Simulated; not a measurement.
# Pb4I4F4, PBE: a self-consistent calculation at fixed positions

Program: an electronic-structure code (development build), plane waves with its own PAW datasets. The cell is a crystal's, with a point defect. It was generated, and needn't be a real material.

## Input

Lengths are in Å, energies in eV and positions fractional. Keys for the starting density, mixing and convergence are left out.

```yaml
crystal:
  lattice:
    - [8.427495, -0.041213, -0.219273]
    - [-0.020606, 4.108982, 0.001398]
    - [3.986061, -0.017703, 8.353282]
  atoms:
    - { symbol: Pb, position: [0.050752, 0.169118, 0.151168] }
    - { symbol: Pb, position: [0.53768, 0.216741, 0.183475] }
    - { symbol: I, position: [0.480554, 0.76497, 0.805574] }
    - { symbol: Pb, position: [0.970974, 0.742947, 0.824774] }
    - { symbol: Pb, position: [0.298402, 0.229647, 0.664998] }
    - { symbol: I, position: [0.7954, 0.269343, 0.653435] }
    - { symbol: I, position: [0.229458, 0.739362, 0.327556] }
    - { symbol: I, position: [0.720241, 0.823743, 0.338659] }
    - { symbol: F, position: [0.343243, 0.289895, 0.014825] }
    - { symbol: F, position: [0.876228, 0.271449, 0.01998] }
    - { symbol: F, position: [0.108892, 0.733631, 0.00325] }
    - { symbol: F, position: [0.625627, 0.75143, 0.021249] }
kpoints:
  mp_grid: { grid: [3, 5, 2], shift: [0.5, 0.0, 0.0] }
magnetization:
  spin_polarized: false
scf:
  occupations: { method: fermi_dirac, width: 0.0848 }
  lower_state_search: "off"
hamiltonian:
  pseudopotentials: { kind: paw }
  xc: pbe
basis:
  ecutwfc: 420
```

## Result

- Free energy: -80911.8787 eV per cell, -6742.6566 eV per atom (its zero depends on the PAW datasets)
- Energy extrapolated to zero smearing: -80911.8531 eV per cell
- Valence electrons: 152
- k-points at the start of the run: 16
- Spin: not polarised

Electrons near each atom are the smooth valence density's integral over a sphere (radii in Å: Pb 1.40, I 1.40, F 0.96). The spheres may overlap, only waves up to 11 Å⁻¹ are summed, and the values aren't ionic charges.

| Atom | Electrons |
|---|---|
| Pb 1 | 11.96 |
| Pb 2 | 11.85 |
| I 3 | 14.98 |
| Pb 4 | 11.81 |
| Pb 5 | 11.87 |
| I 6 | 15.06 |
| I 7 | 15.13 |
| I 8 | 15.17 |
| F 9 | 6.67 |
| F 10 | 6.68 |
| F 11 | 6.72 |
| F 12 | 6.66 |

Long-wave Fourier components of the smooth valence density, as the integral over the cell of the density times exp(-iG·r), in electrons:

| h k l | d, Å | Re | Im |
|---|---|---|---|
| 0 0 1 | 8.454 | 19.6 | -1.87 |
| 1 0 0 | 7.700 | -2.19 | 1.97 |
| 1 0 1 | 7.382 | 0.82 | -5.30 |
| 1 0 -1 | 4.802 | 5.65 | -3.23 |
| 1 0 2 | 4.573 | 11.5 | -2.39 |
| 0 0 2 | 4.227 | -23.0 | -3.58 |
| 2 0 1 | 4.209 | 5.71 | 5.34 |
| 0 1 0 | 4.109 | 8.93 | 6.38 |
| 2 0 0 | 3.850 | -6.10 | 0.55 |
| 0 1 1 | 3.696 | 1.41 | -8.06 |
| 0 1 -1 | 3.695 | -4.64 | 8.44 |
| 2 0 2 | 3.691 | 0.98 | -3.13 |
| 1 -1 0 | 3.639 | -3.62 | 7.12 |
| 1 1 0 | 3.611 | 1.14 | -0.16 |

This state isn't known to be the ground state.
